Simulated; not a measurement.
# Ag2FeGeS4, PBE +U with spin-orbit coupling: a self-consistent calculation at fixed positions

Program: an electronic-structure code (development build), plane waves with its own PAW datasets. The cell is a known structure type with other elements put in, then strained and with its atoms displaced. It was generated, and needn't be a real material.

## Input

Lengths are in Å, energies in eV and positions fractional. Keys for the starting density, mixing and convergence are left out.

```yaml
crystal:
  lattice:
    - [-0.021725, 5.480967, 0.012204]
    - [5.567733, -0.021725, 0.010886]
    - [2.762291, 2.717612, -5.299011]
  atoms:
    - { symbol: Ag, position: [0.810509, 0.166666, 0.556504] }
    - { symbol: Ag, position: [0.255265, 0.733244, 0.472839] }
    - { symbol: Fe, position: [0.963518, 0.019291, 0.991106], spin: 4, spin_axis: [0.42078, 0.41397, -0.8072] }
    - { symbol: Ge, position: [0.475981, 0.504031, 0.984663] }
    - { symbol: S, position: [0.621999, 0.613297, 0.256486] }
    - { symbol: S, position: [0.367347, 0.847574, 0.76176] }
    - { symbol: S, position: [0.107096, 0.110959, 0.273128] }
    - { symbol: S, position: [0.917855, 0.389583, 0.729871] }
kpoints:
  mp_grid: { grid: [4, 4, 4], shift: [0.0, 0.5, 0.0] }
magnetization:
  noncollinear: true
  spin_orbit: true
scf:
  occupations: { method: fermi_dirac }
hamiltonian:
  pseudopotentials: { kind: paw_fr }
  xc: pbe
  hubbard:
    projectors: all-electron-ortho-atomic
    sites: [{ species: Fe, l: d, u: 7.48, j: 0.96 }]
total_charge: -2
basis:
  ecutwfc: 420
```

## Result

- Free energy: -27547.9862 eV per cell, -3443.4983 eV per atom (its zero depends on the PAW datasets)
- Energy extrapolated to zero smearing: -27547.9466 eV per cell
- Valence electrons: 94
- k-points at the start of the run: 64
- Spin: spinor wavefunctions
- Total spin moment of the cell: about (-1.9, 2.0, -0.6) μB

Electrons near each atom are the smooth valence density's integral over a sphere (radii in Å: Ag 1.40, Fe 1.40, Ge 1.40, S 1.32). The spheres may overlap, only waves up to 11 Å⁻¹ are summed, and the values aren't ionic charges. The spin moments are the program's own, under a smooth weight round each atom that overlaps its neighbours', so an atom can show some of a neighbour's spin and they needn't add up to the total.

| Atom | Electrons | Spin moment (x, y, z), μB |
|---|---|---|
| Ag 1 | 18.73 | 0.00, 0.01, 0.00 |
| Ag 2 | 18.75 | -0.01, 0.00, 0.00 |
| Fe 3 | 15.72 | -1.67, 1.77, -0.54 |
| Ge 4 | 13.18 | 0.00, 0.00, 0.00 |
| S 5 | 5.60 | -0.01, 0.01, 0.00 |
| S 6 | 5.64 | 0.00, 0.01, 0.00 |
| S 7 | 5.94 | 0.00, 0.00, 0.00 |
| S 8 | 5.97 | -0.02, 0.03, -0.01 |

Eigenvalues of the Hubbard occupation matrices (spin and orbital together):

- Fe 3 3d: 0.03 0.04 0.05 0.94 0.95 0.97 0.97 0.98 0.98 0.98

Long-wave Fourier components of the smooth valence density, as its integral over the cell times exp(-iG·r), in electrons:

| h k l | d, Å | Re | Im |
|---|---|---|---|
| 0 0 1 | 5.311 | -6.50 | 4.83 |
| 0 1 0 | 4.939 | 7.50 | 1.51 |
| 0 1 1 | 4.923 | 3.37 | -1.31 |
| 1 0 0 | 4.880 | 8.46 | -0.47 |
| 1 0 1 | 4.862 | -10.7 | 5.45 |
| 1 -1 0 | 3.921 | -0.69 | 21.0 |
| 1 1 1 | 3.890 | -5.39 | 3.33 |
| 1 -1 -1 | 3.155 | 45.3 | 4.81 |
| 1 -1 1 | 3.154 | 36.0 | -16.2 |
| 1 1 0 | 3.147 | 47.9 | -5.98 |
| 1 1 2 | 3.130 | 44.0 | 15.4 |
| 0 1 -1 | 2.993 | -8.07 | -4.33 |
| 0 1 2 | 2.982 | -5.57 | -2.20 |
| 1 0 -1 | 2.980 | 2.48 | 0.72 |

This state isn't known to be the ground state.
